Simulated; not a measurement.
# Dy2Cs2Cd2Se6, PBE: a self-consistent calculation at fixed positions

Program: an electronic-structure code (development build), plane waves with its own PAW datasets. The cell is a known structure type with other elements put in, then strained and with its atoms displaced. It was generated, and needn't be a real material.

## Input

Lengths are in Å, energies in eV and positions fractional. Keys for the starting density, mixing and convergence are left out.

```yaml
crystal:
  lattice:
    - [4.216038, -0.005223, 0.088676]
    - [2.117683, -7.868173, -0.015692]
    - [-0.2312, -0.084591, -10.793947]
  atoms:
    - { symbol: Dy, position: [0.006713, 0.995528, 0.998519] }
    - { symbol: Dy, position: [0.024136, 0.006622, 0.502262] }
    - { symbol: Cs, position: [0.74118, 0.517411, 0.742558] }
    - { symbol: Cs, position: [0.255397, 0.488929, 0.246565] }
    - { symbol: Cd, position: [0.483635, 0.07346, 0.749539] }
    - { symbol: Cd, position: [0.552104, 0.890878, 0.255714] }
    - { symbol: Se, position: [0.383012, 0.227182, 0.957844] }
    - { symbol: Se, position: [0.613623, 0.752757, 0.443236] }
    - { symbol: Se, position: [0.664694, 0.743586, 0.038213] }
    - { symbol: Se, position: [0.364014, 0.237869, 0.550224] }
    - { symbol: Se, position: [0.059023, 0.890655, 0.74483] }
    - { symbol: Se, position: [0.932514, 0.131295, 0.242386] }
kpoints:
  mp_grid: { grid: [5, 3, 2], shift: [0.5, 0.0, 0.0] }
magnetization:
  spin_polarized: false
scf:
  occupations: { method: fermi_dirac }
  lower_state_search: "off"
hamiltonian:
  pseudopotentials: { kind: paw }
  xc: pbe
basis:
  ecutwfc: 420
```

## Result

- Free energy: -81882.8668 eV per cell, -6823.5722 eV per atom (its zero depends on the PAW datasets)
- Energy extrapolated to zero smearing: -81882.0773 eV per cell
- Valence electrons: 194
- k-points at the start of the run: 16
- Spin: not polarised

Electrons near each atom are the smooth valence density's integral over a sphere (radii in Å: Dy 1.40, Cs 1.40, Cd 1.40, Se 1.40). The spheres may overlap, only waves up to 11 Å⁻¹ are summed, and the values aren't ionic charges.

| Atom | Electrons |
|---|---|
| Dy 1 | 17.87 |
| Dy 2 | 17.90 |
| Cs 3 | 6.70 |
| Cs 4 | 6.69 |
| Cd 5 | 19.00 |
| Cd 6 | 18.92 |
| Se 7 | 15.07 |
| Se 8 | 15.21 |
| Se 9 | 15.02 |
| Se 10 | 15.13 |
| Se 11 | 15.20 |
| Se 12 | 15.03 |

Long-wave Fourier components of the smooth valence density, as the integral over the cell of the density times exp(-iG·r), in electrons:

| h k l | d, Å | Re | Im |
|---|---|---|---|
| 0 0 1 | 10.786 | 0.06 | 0.20 |
| 0 1 0 | 7.865 | 77.8 | 2.20 |
| 0 1 1 | 6.402 | 15.1 | 5.35 |
| 0 1 -1 | 6.308 | -15.2 | -4.59 |
| 0 0 2 | 5.393 | 5.49 | -0.60 |
| 0 1 2 | 4.480 | -7.53 | -1.75 |
| 0 1 -2 | 4.416 | 2.20 | -2.95 |
| 1 1 0 | 4.073 | -15.7 | -4.81 |
| 1 0 0 | 4.067 | -11.7 | 2.30 |
| 0 2 0 | 3.932 | 2.52 | -4.26 |
| 1 0 -1 | 3.863 | -15.6 | 5.59 |
| 1 1 -1 | 3.858 | 18.9 | 5.06 |
| 1 1 1 | 3.764 | -21.0 | 5.82 |
| 1 0 1 | 3.750 | 20.3 | 4.77 |

This state isn't known to be the ground state. Spin polarisation was switched off, and a magnetic state may lie much lower.
